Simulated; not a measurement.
# Ta2S4Cu2, RPBE with spin-orbit coupling: a self-consistent calculation at fixed positions

Program: an electronic-structure code (development build), plane waves with its own PAW datasets. The cell is a known structure type with other elements put in, at an estimated volume. It was generated, and needn't be a real material.

## Input

Lengths are in Å, energies in eV and positions fractional. Keys for the starting density, mixing and convergence are left out.

```yaml
crystal:
  lattice:
    - [1.58584058, 2.74675298, 0.0]
    - [-1.58584058, 2.74675298, 0.0]
    - [0.0, 0.0, 16.72767451]
  atoms:
    - { symbol: Ta, position: [0.3333, 0.3334, 0.25] }
    - { symbol: Ta, position: [0.6666, 0.6667, 0.75] }
    - { symbol: S, position: [0.0, 0.0, 0.1606] }
    - { symbol: S, position: [0.0, 0.0, 0.6606] }
    - { symbol: S, position: [0.0, 0.0, 0.3394] }
    - { symbol: S, position: [0.0, 0.0, 0.8394] }
    - { symbol: Cu, position: [0.0, 0.0, 0.0], spin: 1, spin_axis: [0.0, 0.0, 1.0] }
    - { symbol: Cu, position: [0.0, 0.0, 0.5], spin: 1, spin_axis: [0.0, 0.0, 1.0] }
kpoints:
  mp_grid: { grid: [7, 7, 1], shift: [0.0, 0.0, 0.5] }
magnetization:
  noncollinear: true
  spin_orbit: true
scf:
  occupations: { method: fermi_dirac }
hamiltonian:
  pseudopotentials: { kind: paw_fr }
  xc: rpbe
basis:
  ecutwfc: 420
```

## Result

- Free energy: -36821.5029 eV per cell, -4602.6879 eV per atom (its zero depends on the PAW datasets)
- Energy extrapolated to zero smearing: -36821.4504 eV per cell
- Valence electrons: 88
- k-points at the start of the run: 28
- Spin: spinor wavefunctions, with every site's spin moment under 0.01 μB

Electrons near each atom are the smooth valence density's integral over a sphere (radii in Å: Ta 1.40, S 1.32, Cu 1.40). The spheres may overlap, only waves up to 11 Å⁻¹ are summed, and the values aren't ionic charges.

| Atom | Electrons |
|---|---|
| Ta 1 | 11.82 |
| Ta 2 | 11.82 |
| S 3 | 5.71 |
| S 4 | 5.71 |
| S 5 | 5.71 |
| S 6 | 5.71 |
| Cu 7 | 18.03 |
| Cu 8 | 18.03 |

Long-wave Fourier components of the smooth valence density, as its integral over the cell times exp(-iG·r), in electrons:

| h k l | d, Å | Re | Im |
|---|---|---|---|
| 0 0 2 | 8.364 | 3.60 | 0.00 |
| 0 0 4 | 4.182 | 40.6 | 0.00 |
| 0 0 6 | 2.788 | 25.1 | 0.00 |
| 1 0 0 | 2.747 | 30.9 | 0.00 |
| 0 1 0 | 2.747 | 30.9 | 0.00 |
| 1 1 0 | 2.747 | 30.9 | 0.00 |
| 1 0 1 | 2.711 | -10.1 | 0.00 |
| 1 0 -1 | 2.711 | 10.1 | 0.00 |
| 0 1 1 | 2.711 | -10.1 | 0.00 |
| 0 1 -1 | 2.711 | 10.1 | 0.00 |
| 1 1 1 | 2.711 | 10.1 | 0.00 |
| 1 1 -1 | 2.711 | -10.1 | 0.00 |
| 1 0 2 | 2.610 | 29.2 | 0.00 |
| 1 0 -2 | 2.610 | 29.2 | 0.00 |

This state isn't known to be the ground state.
